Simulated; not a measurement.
# ScRh, r2SCAN: a self-consistent calculation at fixed positions

Program: an electronic-structure code (development build), plane waves with its own PAW datasets. The cell is a known structure type with other elements put in, at an estimated volume. It was generated, and needn't be a real material.

## Input

Lengths are in Å, energies in eV and positions fractional. Keys for the starting density, mixing and convergence are left out.

```yaml
crystal:
  lattice:
    - [3.185662, 0.0, 0.0]
    - [0.0, 3.185662, 0.0]
    - [0.0, 0.0, 3.185662]
  atoms:
    - { symbol: Sc, position: [0.5, 0.5, 0.5] }
    - { symbol: Rh, position: [0.0, 0.0, 0.0] }
kpoints:
  mp_grid: { grid: [6, 6, 6], shift: [0.0, 0.0, 0.0] }
magnetization:
  spin_polarized: false
scf:
  occupations: { method: fermi_dirac }
  lower_state_search: "off"
hamiltonian:
  pseudopotentials: { kind: paw }
  xc: r2scan
basis:
  ecutwfc: 500
```

## Result

- Free energy: -8557.9442 eV per cell, -4278.9721 eV per atom (its zero depends on the PAW datasets)
- Energy extrapolated to zero smearing: -8557.9235 eV per cell
- Valence electrons: 28
- k-points at the start of the run: 20
- Spin: not polarised

Electrons near each atom are the smooth valence density's integral over a sphere (radii in Å: Sc 1.40, Rh 1.40). The spheres may overlap, only waves up to 11 Å⁻¹ are summed, and the values aren't ionic charges.

| Atom | Electrons |
|---|---|
| Sc 1 | 9.77 |
| Rh 2 | 16.38 |

Long-wave Fourier components of the smooth valence density, as its integral over the cell times exp(-iG·r), in electrons:

| h k l | d, Å | Re | Im |
|---|---|---|---|
| 0 0 1 | 3.186 | 4.65 | 0.00 |
| 0 1 0 | 3.186 | 4.65 | 0.00 |
| 1 0 0 | 3.186 | 4.65 | 0.00 |
| 0 1 1 | 2.253 | 12.6 | 0.00 |
| 0 1 -1 | 2.253 | 12.6 | 0.00 |
| 1 0 1 | 2.253 | 12.6 | 0.00 |
| 1 0 -1 | 2.253 | 12.6 | 0.00 |
| 1 1 0 | 2.253 | 12.6 | 0.00 |
| 1 -1 0 | 2.253 | 12.6 | 0.00 |
| 1 1 1 | 1.839 | 2.14 | 0.00 |
| 1 1 -1 | 1.839 | 2.14 | 0.00 |
| 1 -1 1 | 1.839 | 2.14 | 0.00 |
| 1 -1 -1 | 1.839 | 2.14 | 0.00 |
| 0 0 2 | 1.593 | 7.04 | 0.00 |

This state isn't known to be the ground state.
